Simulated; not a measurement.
# CoCsCl3, a composed functional: a self-consistent calculation at fixed positions

Program: an electronic-structure code (development build), plane waves with its own PAW datasets. The cell is a known structure type with other elements put in, at an estimated volume. It was generated, and needn't be a real material.

## Input

Lengths are in Å, energies in eV and positions fractional. Keys for the starting density, mixing and convergence are left out.

```yaml
crystal:
  lattice:
    - [5.40068708, 0.0, 0.0]
    - [0.0, 5.40068708, 0.0]
    - [0.0, 0.0, 5.40068708]
  atoms:
    - { symbol: Co, position: [0.5, 0.5, 0.5] }
    - { symbol: Cs, position: [0.0, 0.0, 0.0] }
    - { symbol: Cl, position: [0.5, 0.5, 0.0] }
    - { symbol: Cl, position: [0.0, 0.5, 0.5] }
    - { symbol: Cl, position: [0.5, 0.0, 0.5] }
kpoints:
  mp_grid: { grid: [4, 4, 4], shift: [0.0, 0.0, 0.0] }
magnetization:
  spin_polarized: false
scf:
  occupations: { method: methfessel_paxton, width: 0.0384 }
  lower_state_search: "off"
hamiltonian:
  pseudopotentials: { kind: paw }
  xc: { exchange: r2scan, correlation: pbe }
basis:
  ecutwfc: 500
```

## Result

- Free energy: -14072.1590 eV per cell, -2814.4318 eV per atom (its zero depends on the PAW datasets)
- Energy extrapolated to zero smearing: -14072.1585 eV per cell
- Valence electrons: 47
- k-points at the start of the run: 10
- Spin: not polarised

Electrons near each atom are the smooth valence density's integral over a sphere (radii in Å: Co 1.39, Cs 1.40, Cl 1.28). The spheres may overlap, only waves up to 11 Å⁻¹ are summed, and the values aren't ionic charges.

| Atom | Electrons |
|---|---|
| Co 1 | 15.64 |
| Cs 2 | 6.64 |
| Cl 3 | 6.17 |
| Cl 4 | 6.17 |
| Cl 5 | 6.17 |

Long-wave Fourier components of the smooth valence density, as the integral over the cell of the density times exp(-iG·r), in electrons:

| h k l | d, Å | Re | Im |
|---|---|---|---|
| 0 0 1 | 5.401 | -14.6 | 0.00 |
| 0 1 0 | 5.401 | -14.6 | 0.00 |
| 1 0 0 | 5.401 | -14.6 | 0.00 |
| 0 1 1 | 3.819 | 13.4 | 0.00 |
| 0 1 -1 | 3.819 | 13.4 | 0.00 |
| 1 0 1 | 3.819 | 13.4 | 0.00 |
| 1 0 -1 | 3.819 | 13.4 | 0.00 |
| 1 1 0 | 3.819 | 13.4 | 0.00 |
| 1 -1 0 | 3.819 | 13.4 | 0.00 |
| 1 1 1 | 3.118 | 1.68 | 0.00 |
| 1 1 -1 | 3.118 | 1.68 | 0.00 |
| 1 -1 1 | 3.118 | 1.68 | 0.00 |
| 1 -1 -1 | 3.118 | 1.68 | 0.00 |
| 0 0 2 | 2.700 | 23.0 | 0.00 |

This state isn't known to be the ground state. Spin polarisation was switched off, and a magnetic state may lie much lower.
